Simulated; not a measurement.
# Ga3I2Hf2Se2, a composed functional: a self-consistent calculation at fixed positions

Program: an electronic-structure code (development build), plane waves with its own PAW datasets. The cell is a stack of two films. It was generated, and needn't be a real material.

## Input

Lengths are in Å, energies in eV and positions fractional. Keys for the starting density, mixing and convergence are left out.

```yaml
crystal:
  lattice:
    - [8.433569, -0.158939, -0.087836]
    - [-0.622878, 3.786871, 0.050289]
    - [-0.078365, 0.085233, 7.419986]
  atoms:
    - { symbol: Ga, position: [0.277158, 0.390998, 0.223914] }
    - { symbol: I, position: [0.547353, 0.032702, 0.182478] }
    - { symbol: I, position: [0.005465, 0.781557, 0.270381] }
    - { symbol: Hf, position: [0.056714, 0.294945, 0.846504] }
    - { symbol: Hf, position: [0.543066, 0.838373, 0.596643] }
    - { symbol: Ga, position: [0.799495, 0.293615, 0.621335] }
    - { symbol: Ga, position: [0.776367, 0.787062, 0.877584] }
    - { symbol: Se, position: [0.42205, 0.289694, 0.837202] }
    - { symbol: Se, position: [0.181533, 0.81394, 0.593749] }
kpoints:
  mp_grid: { grid: [2, 5, 3], shift: [0.0, 0.5, 0.0] }
magnetization:
  spin_polarized: false
scf:
  occupations: { method: fermi_dirac, width: 0.0147 }
  lower_state_search: "off"
hamiltonian:
  pseudopotentials: { kind: paw }
  xc: { exchange: r2scan, correlation: pbe }
total_charge: 2
basis:
  ecutwfc: 500
```

## Result

- Free energy: -68860.9783 eV per cell, -7651.2198 eV per atom (its zero depends on the PAW datasets)
- Energy extrapolated to zero smearing: -68860.9765 eV per cell
- Valence electrons: 155
- k-points at the start of the run: 16
- Spin: not polarised

Electrons near each atom are the smooth valence density's integral over a sphere (radii in Å: Ga 1.40, I 1.40, Hf 1.40, Se 1.40). The spheres may overlap, only waves up to 11 Å⁻¹ are summed, and the values aren't ionic charges.

| Atom | Electrons |
|---|---|
| Ga 1 | 11.57 |
| I 2 | 14.99 |
| I 3 | 14.93 |
| Hf 4 | 23.53 |
| Hf 5 | 23.61 |
| Ga 6 | 12.01 |
| Ga 7 | 11.77 |
| Se 8 | 14.94 |
| Se 9 | 14.88 |

Long-wave Fourier components of the smooth valence density, as its integral over the cell times exp(-iG·r), in electrons:

| h k l | d, Å | Re | Im |
|---|---|---|---|
| 1 0 0 | 8.295 | -3.32 | -6.95 |
| 0 0 1 | 7.417 | -4.39 | 29.9 |
| 1 0 -1 | 5.576 | 16.7 | -3.60 |
| 1 0 1 | 5.484 | 2.10 | -0.54 |
| 2 0 0 | 4.147 | 26.5 | -17.8 |
| 0 1 0 | 3.774 | 12.6 | 0.06 |
| 0 0 2 | 3.709 | -29.4 | -9.77 |
| 1 -1 0 | 3.696 | -6.45 | 17.1 |
| 2 0 -1 | 3.646 | 2.34 | 10.6 |
| 2 0 1 | 3.595 | 7.66 | 9.71 |
| 1 0 -2 | 3.407 | -12.7 | -19.2 |
| 0 1 1 | 3.395 | 2.17 | -31.3 |
| 1 0 2 | 3.365 | -2.88 | 39.3 |
| 1 -1 -1 | 3.348 | 43.4 | -0.03 |

This state isn't known to be the ground state.
